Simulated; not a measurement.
# Ni5PrY2C2I2, r2SCAN: a self-consistent calculation at fixed positions

Program: an electronic-structure code (development build), plane waves with its own PAW datasets. The cell is a stack of two films. It was generated, and needn't be a real material.

## Input

Lengths are in Å, energies in eV and positions fractional. Keys for the starting density, mixing and convergence are left out.

```yaml
crystal:
  lattice:
    - [4.452274, 0.062665, 0.017639]
    - [-2.17017, 3.864405, -0.025659]
    - [0.05411, -0.057839, 12.903103]
  atoms:
    - { symbol: Ni, position: [0.36652, 0.844684, 0.084708] }
    - { symbol: Ni, position: [0.324691, 0.311165, 0.088768] }
    - { symbol: Ni, position: [0.879886, 0.345437, 0.098256] }
    - { symbol: Pr, position: [0.861231, 0.840696, 0.275169] }
    - { symbol: Ni, position: [0.15942, 0.47369, 0.27162] }
    - { symbol: Ni, position: [0.516186, 0.156748, 0.276314] }
    - { symbol: "Y", position: [0.232801, 0.337381, 0.608091] }
    - { symbol: "Y", position: [0.885868, 0.753618, 0.767527] }
    - { symbol: C, position: [0.493456, 0.900858, 0.66603] }
    - { symbol: C, position: [0.647267, 0.199746, 0.707669] }
    - { symbol: I, position: [0.254401, 0.457335, 0.892843] }
    - { symbol: I, position: [0.879552, 0.632854, 0.478485] }
kpoints:
  mp_grid: { grid: [5, 5, 2], shift: [0.5, 0.5, 0.0] }
magnetization:
  spin_polarized: false
scf:
  occupations: { method: fermi_dirac }
  lower_state_search: standard
hamiltonian:
  pseudopotentials: { kind: paw }
  xc: r2scan
basis:
  ecutwfc: 500
```

## Result

- Free energy: -59452.3683 eV per cell, -4954.3640 eV per atom (its zero depends on the PAW datasets)
- Energy extrapolated to zero smearing: -59452.1150 eV per cell
- Valence electrons: 167
- k-points at the start of the run: 26
- Spin: not polarised

Electrons near each atom are the smooth valence density's integral over a sphere (radii in Å: Ni 1.38, Pr 1.40, Y 1.40, C 1.06, I 1.40). The spheres may overlap, only waves up to 11 Å⁻¹ are summed, and the values aren't ionic charges.

| Atom | Electrons |
|---|---|
| Ni 1 | 17.84 |
| Ni 2 | 18.08 |
| Ni 3 | 17.98 |
| Pr 4 | 10.85 |
| Ni 5 | 17.91 |
| Ni 6 | 17.81 |
| Y 7 | 9.00 |
| Y 8 | 9.01 |
| C 9 | 4.31 |
| C 10 | 4.33 |
| I 11 | 15.19 |
| I 12 | 15.27 |

Long-wave Fourier components of the smooth valence density, as its integral over the cell times exp(-iG·r), in electrons:

| h k l | d, Å | Re | Im |
|---|---|---|---|
| 0 0 1 | 12.902 | 24.1 | -43.7 |
| 0 0 2 | 6.451 | -15.3 | -25.9 |
| 0 0 3 | 4.301 | 0.04 | -6.68 |
| 1 0 0 | 3.913 | 1.59 | -23.6 |
| 0 1 0 | 3.894 | -28.3 | -16.9 |
| 1 -1 0 | 3.818 | -14.4 | 4.48 |
| 1 0 1 | 3.747 | -17.8 | -20.2 |
| 1 0 -1 | 3.741 | -5.68 | -28.4 |
| 0 1 -1 | 3.738 | 11.4 | -16.9 |
| 0 1 1 | 3.719 | -19.6 | -15.3 |
| 1 -1 1 | 3.672 | -13.1 | 40.8 |
| 1 -1 -1 | 3.649 | -6.45 | -1.27 |
| 1 0 2 | 3.350 | -2.95 | 4.51 |
| 0 1 -2 | 3.347 | 5.07 | 12.6 |

This state isn't known to be the ground state.
